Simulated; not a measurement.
# Sn2Cu2Cl12, PBE: a self-consistent calculation at fixed positions

Program: an electronic-structure code (development build), plane waves with its own PAW datasets. The cell is a known structure type with other elements put in, at an estimated volume. It was generated, and needn't be a real material.

## Input

Lengths are in Å, energies in eV and positions fractional. Keys for the starting density, mixing and convergence are left out.

```yaml
crystal:
  lattice:
    - [3.37611409, 1.94919708, 5.88105367]
    - [-3.37611409, 5.84759223, 0.0]
    - [3.37611409, 9.74598739, -5.88105367]
  atoms:
    - { symbol: Sn, position: [0.0, 0.0, 0.0] }
    - { symbol: Sn, position: [0.5, 0.0, 0.5] }
    - { symbol: Cu, position: [0.0, 0.5, 0.5] }
    - { symbol: Cu, position: [0.5, 0.5, 0.0] }
    - { symbol: Cl, position: [0.335, 0.809, 0.086] }
    - { symbol: Cl, position: [0.835, 0.809, 0.586] }
    - { symbol: Cl, position: [0.134, 0.421, 0.885] }
    - { symbol: Cl, position: [0.634, 0.421, 0.385] }
    - { symbol: Cl, position: [0.029, 0.019, 0.78] }
    - { symbol: Cl, position: [0.529, 0.019, 0.28] }
    - { symbol: Cl, position: [0.165, 0.191, 0.414] }
    - { symbol: Cl, position: [0.665, 0.191, 0.914] }
    - { symbol: Cl, position: [0.366, 0.579, 0.615] }
    - { symbol: Cl, position: [0.866, 0.579, 0.115] }
    - { symbol: Cl, position: [0.471, 0.981, 0.72] }
    - { symbol: Cl, position: [0.971, 0.981, 0.22] }
kpoints:
  mp_grid: { grid: [3, 3, 2], shift: [0.5, 0.0, 0.5] }
magnetization:
  spin_polarized: false
scf:
  occupations: { method: fermi_dirac }
hamiltonian:
  pseudopotentials: { kind: paw }
  xc: pbe
basis:
  ecutwfc: 420
```

## Result

- Free energy: -38259.1606 eV per cell, -2391.1975 eV per atom (its zero depends on the PAW datasets)
- Energy extrapolated to zero smearing: -38258.8798 eV per cell
- Valence electrons: 150
- k-points at the start of the run: 9
- Spin: not polarised

Electrons near each atom are the smooth valence density's integral over a sphere (radii in Å: Sn 1.40, Cu 1.40, Cl 1.28). The spheres may overlap, only waves up to 11 Å⁻¹ are summed, and the values aren't ionic charges.

| Atom | Electrons |
|---|---|
| Sn 1 | 12.02 |
| Sn 2 | 12.02 |
| Cu 3 | 17.61 |
| Cu 4 | 17.61 |
| Cl 5 | 6.10 |
| Cl 6 | 6.10 |
| Cl 7 | 6.10 |
| Cl 8 | 6.10 |
| Cl 9 | 6.10 |
| Cl 10 | 6.10 |
| Cl 11 | 6.10 |
| Cl 12 | 6.10 |
| Cl 13 | 6.10 |
| Cl 14 | 6.10 |
| Cl 15 | 6.10 |
| Cl 16 | 6.10 |

Long-wave Fourier components of the smooth valence density, as its integral over the cell times exp(-iG·r), in electrons:

| h k l | d, Å | Re | Im |
|---|---|---|---|
| 1 0 -1 | 5.881 | -10.9 | 0.00 |
| 1 0 1 | 5.551 | -0.75 | 0.00 |
| 0 1 0 | 5.551 | -0.75 | 0.00 |
| 0 1 2 | 5.551 | -0.75 | 0.00 |
| 0 0 2 | 4.874 | 47.7 | 0.00 |
| 1 -1 -1 | 4.874 | 47.7 | 0.00 |
| 1 1 1 | 4.874 | 47.7 | 0.00 |
| 2 0 0 | 3.521 | 54.2 | 0.00 |
| 1 1 -1 | 3.521 | 54.2 | 0.00 |
| 1 -1 -3 | 3.521 | 54.2 | 0.00 |
| 1 -1 1 | 3.376 | 26.3 | 0.00 |
| 1 1 3 | 3.376 | 26.3 | 0.00 |
| 0 2 2 | 3.376 | 26.3 | 0.00 |
| 1 0 -3 | 3.021 | -20.0 | 0.00 |

This state isn't known to be the ground state.
